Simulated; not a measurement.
# BiAgSe2, r2SCAN: a self-consistent calculation at fixed positions

Program: an electronic-structure code (development build), plane waves with its own PAW datasets. The cell is a known structure type with other elements put in, then strained and with its atoms displaced. It was generated, and needn't be a real material.

## Input

Lengths are in Å, energies in eV and positions fractional. Keys for the starting density, mixing and convergence are left out.

```yaml
crystal:
  lattice:
    - [4.062342, 0.080326, -0.006162]
    - [-1.961607, 3.519423, -0.052514]
    - [-2.017997, 1.042045, 6.437439]
  atoms:
    - { symbol: Bi, position: [0.494917, 0.498803, 0.494668] }
    - { symbol: Ag, position: [0.96631, 0.980306, 0.016663] }
    - { symbol: Se, position: [0.257627, 0.744342, 0.750701] }
    - { symbol: Se, position: [0.739104, 0.241236, 0.258619] }
kpoints:
  mp_grid: { grid: [5, 5, 3], shift: [0.0, 0.5, 0.0] }
magnetization:
  spin_polarized: false
scf:
  occupations: { method: gaussian, width: 0.1745 }
  lower_state_search: "off"
hamiltonian:
  pseudopotentials: { kind: paw }
  xc: r2scan
basis:
  ecutwfc: 500
```

## Result

- Free energy: -30972.2032 eV per cell, -7743.0508 eV per atom (its zero depends on the PAW datasets)
- Energy extrapolated to zero smearing: -30972.2032 eV per cell
- Valence electrons: 66
- k-points at the start of the run: 38
- Spin: not polarised

Electrons near each atom are the smooth valence density's integral over a sphere (radii in Å: Bi 1.40, Ag 1.40, Se 1.40). The spheres may overlap, only waves up to 11 Å⁻¹ are summed, and the values aren't ionic charges.

| Atom | Electrons |
|---|---|
| Bi 1 | 12.72 |
| Ag 2 | 17.92 |
| Se 3 | 15.05 |
| Se 4 | 15.12 |

Long-wave Fourier components of the smooth valence density, as the integral over the cell of the density times exp(-iG·r), in electrons:

| h k l | d, Å | Re | Im |
|---|---|---|---|
| 0 0 1 | 6.450 | 3.76 | -2.17 |
| 0 1 0 | 3.518 | 5.02 | 1.66 |
| 1 0 0 | 3.516 | 3.19 | 2.64 |
| 1 -1 -1 | 3.405 | 6.36 | 2.70 |
| 1 0 -1 | 3.383 | -1.57 | 3.33 |
| 0 1 1 | 3.304 | -1.04 | 0.23 |
| 1 -1 0 | 3.279 | -1.07 | 2.20 |
| 0 0 2 | 3.225 | -1.31 | -0.88 |
| 0 1 -1 | 2.910 | 41.0 | 4.21 |
| 1 0 1 | 2.857 | 40.7 | 1.39 |
| 1 -1 -2 | 2.800 | 39.5 | 3.72 |
| 1 0 -2 | 2.655 | 5.86 | 5.11 |
| 1 -1 1 | 2.600 | 4.23 | -0.55 |
| 0 1 2 | 2.578 | 5.42 | -1.47 |

This state isn't known to be the ground state.
